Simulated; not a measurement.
# Si2P, PBE with spin-orbit coupling: a self-consistent calculation at fixed positions

Program: an electronic-structure code (development build), plane waves with its own PAW datasets. The cell is a known structure type with other elements put in, at an estimated volume, with no exact symmetry. It was generated, and needn't be a real material.

## Input

Lengths are in Å, energies in eV and positions fractional. Keys for the starting density, mixing and convergence are left out.

```yaml
crystal:
  lattice:
    - [-0.01718936, 3.31942383, 0.0105542]
    - [3.19922524, -0.01710171, 0.01553007]
    - [1.57196023, 1.63827458, -4.01237617]
  atoms:
    - { symbol: Si, position: [0.357348, 0.339595, 0.325385] }
    - { symbol: Si, position: [0.670793, 0.655539, 0.664788] }
    - { symbol: P, position: [0.026171, 0.032905, 0.958895] }
kpoints:
  mp_grid: { grid: [6, 6, 5], shift: [0.0, 0.5, 0.0] }
magnetization:
  noncollinear: true
  spin_orbit: true
scf:
  occupations: { method: fermi_dirac }
hamiltonian:
  pseudopotentials: { kind: paw_fr }
  xc: pbe
basis:
  ecutwfc: 420
```

## Result

- Free energy: -2025.8206 eV per cell, -675.2735 eV per atom (its zero depends on the PAW datasets)
- Energy extrapolated to zero smearing: -2025.8046 eV per cell
- Valence electrons: 13
- k-points at the start of the run: 90
- Spin: spinor wavefunctions, with every site's spin moment under 0.01 μB

Electrons near each atom are the smooth valence density's integral over a sphere (radii in Å: Si 1.40, P 1.39). The spheres may overlap, only waves up to 11 Å⁻¹ are summed, and the values aren't ionic charges.

| Atom | Electrons |
|---|---|
| Si 1 | 3.35 |
| Si 2 | 3.43 |
| P 3 | 4.63 |

Long-wave Fourier components of the smooth valence density, as its integral over the cell times exp(-iG·r), in electrons:

| h k l | d, Å | Re | Im |
|---|---|---|---|
| 0 0 1 | 4.025 | 0.83 | 0.67 |
| 1 0 0 | 3.076 | 0.59 | -0.20 |
| 1 0 1 | 3.062 | 0.81 | 0.23 |
| 0 1 0 | 2.983 | 0.57 | -0.38 |
| 0 1 1 | 2.963 | 0.77 | 0.04 |
| 1 -1 0 | 2.316 | 1.35 | -0.03 |
| 1 1 1 | 2.291 | 1.26 | -0.10 |
| 1 0 -1 | 2.093 | 0.56 | -0.21 |
| 1 0 2 | 2.080 | 0.52 | 0.15 |
| 0 1 -1 | 2.066 | 0.47 | -0.19 |
| 0 1 2 | 2.046 | 0.43 | 0.12 |
| 0 0 2 | 2.013 | 0.29 | 0.17 |
| 1 -1 1 | 2.009 | 0.28 | 0.10 |
| 1 -1 -1 | 2.005 | 0.28 | -0.07 |

This state isn't known to be the ground state.
